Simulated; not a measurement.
# Li4Se8Ga4, r2SCAN: a self-consistent calculation at fixed positions

Program: an electronic-structure code (development build), plane waves with its own PAW datasets. The cell is strained, with displaced atoms. It was generated, and needn't be a real material.

## Input

Lengths are in Å, energies in eV and positions fractional. Keys for the starting density, mixing and convergence are left out.

```yaml
crystal:
  lattice:
    - [6.884802, -0.006903, -0.031377]
    - [-0.008322, 8.271332, -0.023158]
    - [-0.030013, -0.018373, 6.551312]
  atoms:
    - { symbol: Li, position: [0.469253, 0.888954, 0.134091] }
    - { symbol: Li, position: [0.591153, 0.108407, 0.64088] }
    - { symbol: Li, position: [0.070502, 0.383785, 0.618718] }
    - { symbol: Li, position: [0.911543, 0.614397, 0.131695] }
    - { symbol: Se, position: [0.955475, 0.61533, 0.524489] }
    - { symbol: Se, position: [0.086661, 0.319605, 0.955899] }
    - { symbol: Se, position: [0.565568, 0.135969, 0.939905] }
    - { symbol: Se, position: [0.392211, 0.874078, 0.51505] }
    - { symbol: Se, position: [0.073426, 0.869824, 0.005171] }
    - { symbol: Se, position: [0.916211, 0.101665, 0.478471] }
    - { symbol: Se, position: [0.423038, 0.39483, 0.489509] }
    - { symbol: Se, position: [0.577686, 0.595144, 0.942017] }
    - { symbol: Ga, position: [0.054958, 0.885534, 0.6308] }
    - { symbol: Ga, position: [0.910945, 0.124076, 0.132433] }
    - { symbol: Ga, position: [0.43658, 0.403498, 0.105224] }
    - { symbol: Ga, position: [0.553857, 0.613708, 0.612769] }
kpoints:
  mp_grid: { grid: [3, 2, 3], shift: [0.0, 0.0, 0.0] }
magnetization:
  spin_polarized: false
scf:
  occupations: { method: fermi_dirac }
  lower_state_search: "off"
hamiltonian:
  pseudopotentials: { kind: paw }
  xc: r2scan
basis:
  ecutwfc: 500
```

## Result

- Free energy: -59819.2138 eV per cell, -3738.7009 eV per atom (its zero depends on the PAW datasets)
- Energy extrapolated to zero smearing: -59819.2138 eV per cell
- Valence electrons: 192
- k-points at the start of the run: 10
- Spin: not polarised

Electrons near each atom are the smooth valence density's integral over a sphere (radii in Å: Li 1.40, Se 1.40, Ga 1.40). The spheres may overlap, only waves up to 11 Å⁻¹ are summed, and the values aren't ionic charges.

| Atom | Electrons |
|---|---|
| Li 1 | 2.60 |
| Li 2 | 3.41 |
| Li 3 | 3.19 |
| Li 4 | 2.63 |
| Se 5 | 15.12 |
| Se 6 | 15.12 |
| Se 7 | 15.14 |
| Se 8 | 15.12 |
| Se 9 | 15.08 |
| Se 10 | 15.29 |
| Se 11 | 15.23 |
| Se 12 | 15.44 |
| Ga 13 | 12.18 |
| Ga 14 | 12.10 |
| Ga 15 | 12.10 |
| Ga 16 | 12.39 |

Long-wave Fourier components of the smooth valence density, as the integral over the cell of the density times exp(-iG·r), in electrons:

| h k l | d, Å | Re | Im |
|---|---|---|---|
| 0 1 0 | 8.271 | -0.32 | -2.56 |
| 1 0 0 | 6.885 | 0.68 | -3.29 |
| 0 0 1 | 6.551 | -1.88 | 15.2 |
| 1 -1 0 | 5.297 | 27.7 | -0.18 |
| 1 1 0 | 5.286 | 35.3 | 2.89 |
| 0 1 -1 | 5.149 | 15.4 | -19.8 |
| 0 1 1 | 5.121 | -13.3 | -26.8 |
| 1 0 -1 | 4.768 | -3.13 | 8.81 |
| 1 0 1 | 4.724 | -2.37 | -2.32 |
| 0 2 0 | 4.136 | 10.1 | -2.47 |
| 1 1 -1 | 4.135 | -8.34 | 9.75 |
| 1 -1 -1 | 4.126 | -1.78 | 4.05 |
| 1 -1 1 | 4.112 | 16.3 | 0.55 |
| 1 1 1 | 4.093 | 6.19 | -3.17 |

This state isn't known to be the ground state.
